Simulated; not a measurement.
# MgN2Be2, BLYP: a self-consistent calculation at fixed positions

Program: an electronic-structure code (development build), plane waves with its own PAW datasets. The cell matches entry 1535035 of the Crystallography Open Database, at 1.019 times its volume per atom.

## Input

Lengths are in Å, energies in eV and positions fractional. Keys for the starting density, mixing and convergence are left out.

```yaml
crystal:
  lattice:
    - [1.486927, 2.575427, 0.0]
    - [-1.486927, 2.575427, 0.0]
    - [0.0, 0.0, 5.119942]
  atoms:
    - { symbol: Mg, position: [0.0, 0.0, 0.0] }
    - { symbol: "N", position: [0.33333, 0.33334, 0.2759] }
    - { symbol: "N", position: [0.66667, 0.66666, 0.7241] }
    - { symbol: Be, position: [0.33333, 0.33334, 0.622] }
    - { symbol: Be, position: [0.66667, 0.66666, 0.378] }
kpoints:
  mp_grid: { grid: [7, 7, 4], shift: [0.0, 0.0, 0.5] }
magnetization:
  spin_polarized: false
scf:
  occupations: { method: fermi_dirac, width: 0.1076 }
  lower_state_search: "off"
hamiltonian:
  pseudopotentials: { kind: paw }
  xc: blyp
basis:
  ecutwfc: 420
```

## Result

- Free energy: -2889.2123 eV per cell, -577.8425 eV per atom (its zero depends on the PAW datasets)
- Energy extrapolated to zero smearing: -2889.2123 eV per cell
- Valence electrons: 24
- k-points at the start of the run: 24
- Spin: not polarised

Electrons near each atom are the smooth valence density's integral over a sphere (radii in Å: Mg 1.40, N 1.02, Be 1.31). The spheres may overlap, only waves up to 11 Å⁻¹ are summed, and the values aren't ionic charges.

| Atom | Electrons |
|---|---|
| Mg 1 | 9.57 |
| N 2 | 5.14 |
| N 3 | 5.14 |
| Be 4 | 3.48 |
| Be 5 | 3.48 |

Long-wave Fourier components of the smooth valence density, as the integral over the cell of the density times exp(-iG·r), in electrons:

| h k l | d, Å | Re | Im |
|---|---|---|---|
| 0 0 1 | 5.120 | 5.27 | 0.00 |
| 0 1 0 | 2.575 | 3.14 | 0.00 |
| 1 0 0 | 2.575 | 3.14 | 0.00 |
| 1 1 0 | 2.575 | 3.14 | 0.00 |
| 0 0 2 | 2.560 | 0.76 | 0.00 |
| 0 1 1 | 2.301 | 2.58 | 0.00 |
| 0 1 -1 | 2.301 | 11.2 | 0.00 |
| 1 0 1 | 2.301 | 2.58 | 0.00 |
| 1 0 -1 | 2.301 | 11.2 | 0.00 |
| 1 1 1 | 2.301 | 11.2 | 0.00 |
| 1 1 -1 | 2.301 | 2.58 | 0.00 |
| 0 1 2 | 1.816 | 7.92 | 0.00 |
| 0 1 -2 | 1.816 | 6.14 | 0.00 |
| 1 0 2 | 1.816 | 7.92 | 0.00 |

This state isn't known to be the ground state.
